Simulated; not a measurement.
# ZnTe, r2SCAN: a self-consistent calculation at fixed positions

Program: an electronic-structure code (development build), plane waves with its own PAW datasets. The cell is a known structure type with other elements put in, then strained and with its atoms displaced. It was generated, and needn't be a real material.

## Input

Lengths are in Å, energies in eV and positions fractional. Keys for the starting density, mixing and convergence are left out.

```yaml
crystal:
  lattice:
    - [0.057354, 3.061232, 3.063556]
    - [3.063473, 0.000679, 3.120231]
    - [3.047988, 3.102421, 0.016165]
  atoms:
    - { symbol: Zn, position: [0.045568, 0.910696, 0.061547] }
    - { symbol: Te, position: [0.119659, 0.279785, 0.392794] }
kpoints:
  mp_grid: { grid: [5, 5, 5], shift: [0.5, 0.0, 0.0] }
magnetization:
  spin_polarized: false
scf:
  occupations: { method: gaussian, width: 0.0107 }
  lower_state_search: "off"
hamiltonian:
  pseudopotentials: { kind: paw }
  xc: r2scan
basis:
  ecutwfc: 500
```

## Result

- Free energy: -10320.8774 eV per cell, -5160.4387 eV per atom (its zero depends on the PAW datasets)
- Energy extrapolated to zero smearing: -10320.8774 eV per cell
- Valence electrons: 28
- k-points at the start of the run: 63
- Spin: not polarised

Electrons near each atom are the smooth valence density's integral over a sphere (radii in Å: Zn 1.40, Te 1.40). The spheres may overlap, only waves up to 11 Å⁻¹ are summed, and the values aren't ionic charges.

| Atom | Electrons |
|---|---|
| Zn 1 | 11.35 |
| Te 2 | 14.30 |

Long-wave Fourier components of the smooth valence density, as the integral over the cell of the density times exp(-iG·r), in electrons:

| h k l | d, Å | Re | Im |
|---|---|---|---|
| 1 1 1 | 3.567 | 11.9 | 9.40 |
| 0 1 0 | 3.565 | 5.71 | -5.79 |
| 0 0 1 | 3.541 | 0.01 | -10.2 |
| 1 0 0 | 3.478 | 16.3 | -9.75 |
| 1 1 0 | 3.083 | 0.43 | -3.37 |
| 1 0 1 | 3.081 | -2.93 | -4.57 |
| 0 1 1 | 3.026 | 3.90 | 9.85 |
| 0 1 -1 | 2.194 | 9.04 | 9.90 |
| 1 2 1 | 2.186 | 12.2 | 0.11 |
| 1 1 2 | 2.174 | 8.67 | -9.34 |
| 2 1 1 | 2.165 | 12.0 | 0.79 |
| 1 -1 0 | 2.144 | 7.98 | 0.36 |
| 1 0 -1 | 2.134 | 5.84 | 7.07 |
| 1 2 0 | 1.873 | 1.64 | 9.31 |

This state isn't known to be the ground state.
